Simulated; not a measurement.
# Pb3Pr, r2SCAN: a self-consistent calculation at fixed positions

Program: an electronic-structure code (development build), plane waves with its own PAW datasets. The cell is a known structure type with other elements put in, then strained and with its atoms displaced. It was generated, and needn't be a real material.

## Input

Lengths are in Å, energies in eV and positions fractional. Keys for the starting density, mixing and convergence are left out.

```yaml
crystal:
  lattice:
    - [4.710718, 0.084743, 0.126596]
    - [0.084743, 4.736917, 0.034106]
    - [0.126596, 0.034106, 4.787711]
  atoms:
    - { symbol: Pb, position: [0.997774, 0.507496, 0.506613] }
    - { symbol: Pb, position: [0.469368, 0.021607, 0.550963] }
    - { symbol: Pb, position: [0.480712, 0.481749, 0.999388] }
    - { symbol: Pr, position: [0.951229, 0.062078, 0.968436] }
kpoints:
  mp_grid: { grid: [4, 4, 4], shift: [0.0, 0.5, 0.0] }
magnetization:
  spin_polarized: false
scf:
  occupations: { method: fermi_dirac, width: 0.0259 }
  lower_state_search: standard
hamiltonian:
  pseudopotentials: { kind: paw }
  xc: r2scan
basis:
  ecutwfc: 500
```

## Result

- Free energy: -42710.9257 eV per cell, -10677.7314 eV per atom (its zero depends on the PAW datasets)
- Energy extrapolated to zero smearing: -42710.9135 eV per cell
- Valence electrons: 55
- k-points at the start of the run: 32
- Spin: not polarised

Electrons near each atom are the smooth valence density's integral over a sphere (radii in Å: Pb 1.40, Pr 1.40). The spheres may overlap, only waves up to 11 Å⁻¹ are summed, and the values aren't ionic charges.

| Atom | Electrons |
|---|---|
| Pb 1 | 12.15 |
| Pb 2 | 12.18 |
| Pb 3 | 12.18 |
| Pr 4 | 10.53 |

Long-wave Fourier components of the smooth valence density, as the integral over the cell of the density times exp(-iG·r), in electrons:

| h k l | d, Å | Re | Im |
|---|---|---|---|
| 0 0 1 | 4.782 | -1.29 | 5.64 |
| 0 1 0 | 4.734 | -2.37 | -5.57 |
| 1 0 0 | 4.704 | -1.83 | -0.45 |
| 1 0 1 | 3.446 | -2.79 | 1.35 |
| 1 1 0 | 3.397 | -2.19 | 1.18 |
| 0 1 1 | 3.386 | -1.20 | 0.73 |
| 0 1 -1 | 3.343 | -2.95 | -6.14 |
| 1 -1 0 | 3.279 | -3.08 | 0.94 |
| 1 0 -1 | 3.268 | -3.05 | 3.21 |
| 1 1 1 | 2.834 | 25.8 | -0.09 |
| 1 -1 1 | 2.740 | 23.3 | 4.07 |
| 1 1 -1 | 2.709 | 23.9 | 2.69 |
| 1 -1 -1 | 2.670 | 22.3 | 6.84 |
| 0 0 2 | 2.391 | 19.3 | -2.31 |

This state isn't known to be the ground state. Spin polarisation was switched off, and a magnetic state may lie much lower.
